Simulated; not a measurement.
# CuCrS2, HSE06: a self-consistent calculation at fixed positions

Program: an electronic-structure code (development build), plane waves with its own PAW datasets. The cell matches entry 9012113 of the Crystallography Open Database, at 0.993 times its volume per atom.

## Input

Lengths are in Å, energies in eV and positions fractional. Keys for the starting density, mixing and convergence are left out.

```yaml
crystal:
  lattice:
    - [3.473342, 0.0, 0.0]
    - [-1.736671, 3.008005, 0.0]
    - [0.0, -2.005333, 6.218262]
  atoms:
    - { symbol: Cu, position: [0.1481, 0.2962, 0.4443], spin: 1.0 }
    - { symbol: Cr, position: [0.0, 0.0, 0.0], spin: -3.0 }
    - { symbol: S, position: [0.2657, 0.5314, 0.7971] }
    - { symbol: S, position: [0.7425, 0.485, 0.2275] }
kpoints:
  mp_grid: { grid: [6, 6, 3], shift: [0, 0, 0] }
magnetization:
  spin_polarized: true
scf:
  occupations: { method: fermi_dirac }
hamiltonian:
  pseudopotentials: { kind: paw }
  xc: hse06
basis:
  ecutwfc: 420
```

## Result

- Free energy: -11809.0699 eV per cell, -2952.2675 eV per atom (its zero depends on the PAW datasets)
- Energy extrapolated to zero smearing: -11809.0699 eV per cell
- Valence electrons: 45
- k-points at the start of the run: 34
- Spin: collinear
- Total spin moment of the cell: about -3.0 μB

Electrons near each atom are the smooth valence density's integral over a sphere (radii in Å: Cu 1.40, Cr 1.40, S 1.32). The spheres may overlap, only waves up to 11 Å⁻¹ are summed, and the values aren't ionic charges. The spin moments are the program's own, from other spheres that don't overlap.

| Atom | Electrons | Spin moment, μB |
|---|---|---|
| Cu 1 | 18.65 | 0.00 |
| Cr 2 | 13.39 | -2.81 |
| S 3 | 5.56 | 0.09 |
| S 4 | 5.57 | 0.04 |

Long-wave Fourier components of the smooth valence density, as its integral over the cell times exp(-iG·r), in electrons:

| h k l | d, Å | Re | Im |
|---|---|---|---|
| 0 0 1 | 6.218 | -2.00 | -6.20 |
| 0 0 2 | 3.109 | 15.9 | 10.3 |
| 0 1 -1 | 2.970 | 17.6 | 11.7 |
| 1 0 0 | 2.970 | 17.6 | -11.7 |
| 1 -1 0 | 2.970 | 17.6 | 11.7 |
| 0 1 0 | 2.863 | 0.14 | -13.5 |
| 1 0 -1 | 2.863 | 0.14 | 13.5 |
| 1 -1 1 | 2.863 | 0.14 | -13.5 |
| 1 0 1 | 2.528 | 0.49 | 7.00 |
| 1 -1 -1 | 2.528 | 0.49 | -7.00 |
| 0 1 -2 | 2.528 | 0.49 | -7.00 |
| 1 0 -2 | 2.342 | 5.86 | -12.9 |
| 1 -1 2 | 2.342 | 5.86 | 12.9 |
| 0 1 1 | 2.342 | 5.86 | 12.9 |

This state isn't known to be the ground state. A hybrid can settle in a wrong state on a partly filled d or f shell, so these values are doubtful.
